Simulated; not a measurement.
# H6Bi6, r2SCAN: a self-consistent calculation at fixed positions

Program: an electronic-structure code (development build), plane waves with its own PAW datasets. The cell is a known structure type with other elements put in, at an estimated volume. It was generated, and needn't be a real material.

## Input

Lengths are in Å, energies in eV and positions fractional. Keys for the starting density, mixing and convergence are left out.

```yaml
crystal:
  lattice:
    - [1.856026, 3.214727, 0.0]
    - [-1.856026, 3.214727, 0.0]
    - [0.0, 0.0, 20.188791]
  atoms:
    - { symbol: H, position: [0.33333, 0.33334, 0.053] }
    - { symbol: H, position: [0.66667, 0.66666, 0.947] }
    - { symbol: H, position: [0.66667, 0.66666, 0.2111] }
    - { symbol: H, position: [0.33333, 0.33334, 0.7889] }
    - { symbol: H, position: [0.0, 0.0, 0.3631] }
    - { symbol: H, position: [0.0, 0.0, 0.6369] }
    - { symbol: Bi, position: [0.0, 0.0, 0.1252] }
    - { symbol: Bi, position: [0.0, 0.0, 0.8748] }
    - { symbol: Bi, position: [0.33333, 0.33334, 0.2922] }
    - { symbol: Bi, position: [0.66667, 0.66666, 0.7078] }
    - { symbol: Bi, position: [0.66667, 0.66666, 0.4593] }
    - { symbol: Bi, position: [0.33333, 0.33334, 0.5407] }
kpoints:
  mp_grid: { grid: [6, 6, 1], shift: [0.0, 0.0, 0.0] }
magnetization:
  spin_polarized: false
scf:
  occupations: { method: fermi_dirac, width: 0.0256 }
  lower_state_search: "off"
hamiltonian:
  pseudopotentials: { kind: paw }
  xc: r2scan
basis:
  ecutwfc: 500
```

## Result

- Free energy: -74550.6579 eV per cell, -6212.5548 eV per atom (its zero depends on the PAW datasets)
- Energy extrapolated to zero smearing: -74550.6519 eV per cell
- Valence electrons: 96
- k-points at the start of the run: 7
- Spin: not polarised

Electrons near each atom are the smooth valence density's integral over a sphere (radii in Å: H 0.66, Bi 1.40). The spheres may overlap, only waves up to 11 Å⁻¹ are summed, and the values aren't ionic charges.

| Atom | Electrons |
|---|---|
| H 1 | 0.51 |
| H 2 | 0.51 |
| H 3 | 0.51 |
| H 4 | 0.51 |
| H 5 | 0.53 |
| H 6 | 0.53 |
| Bi 7 | 12.58 |
| Bi 8 | 12.58 |
| Bi 9 | 12.61 |
| Bi 10 | 12.61 |
| Bi 11 | 13.13 |
| Bi 12 | 13.13 |

Long-wave Fourier components of the smooth valence density, as its integral over the cell times exp(-iG·r), in electrons:

| h k l | d, Å | Re | Im |
|---|---|---|---|
| 0 0 1 | 20.189 | -14.4 | 0.00 |
| 0 0 2 | 10.094 | -0.19 | 0.00 |
| 0 0 3 | 6.730 | -17.1 | 0.00 |
| 0 0 4 | 5.047 | 0.08 | 0.00 |
| 0 0 5 | 4.038 | -37.7 | 0.00 |
| 0 0 6 | 3.365 | 1.12 | 0.00 |
| 1 1 0 | 3.215 | -0.14 | 0.00 |
| 0 1 0 | 3.215 | -0.14 | 0.00 |
| 1 0 0 | 3.215 | -0.14 | 0.00 |
| 1 1 1 | 3.175 | 29.7 | 0.00 |
| 1 1 -1 | 3.175 | 10.9 | 0.00 |
| 0 1 1 | 3.175 | 10.9 | 0.00 |
| 0 1 -1 | 3.175 | 29.7 | 0.00 |
| 1 0 1 | 3.175 | 10.9 | 0.00 |

This state isn't known to be the ground state.
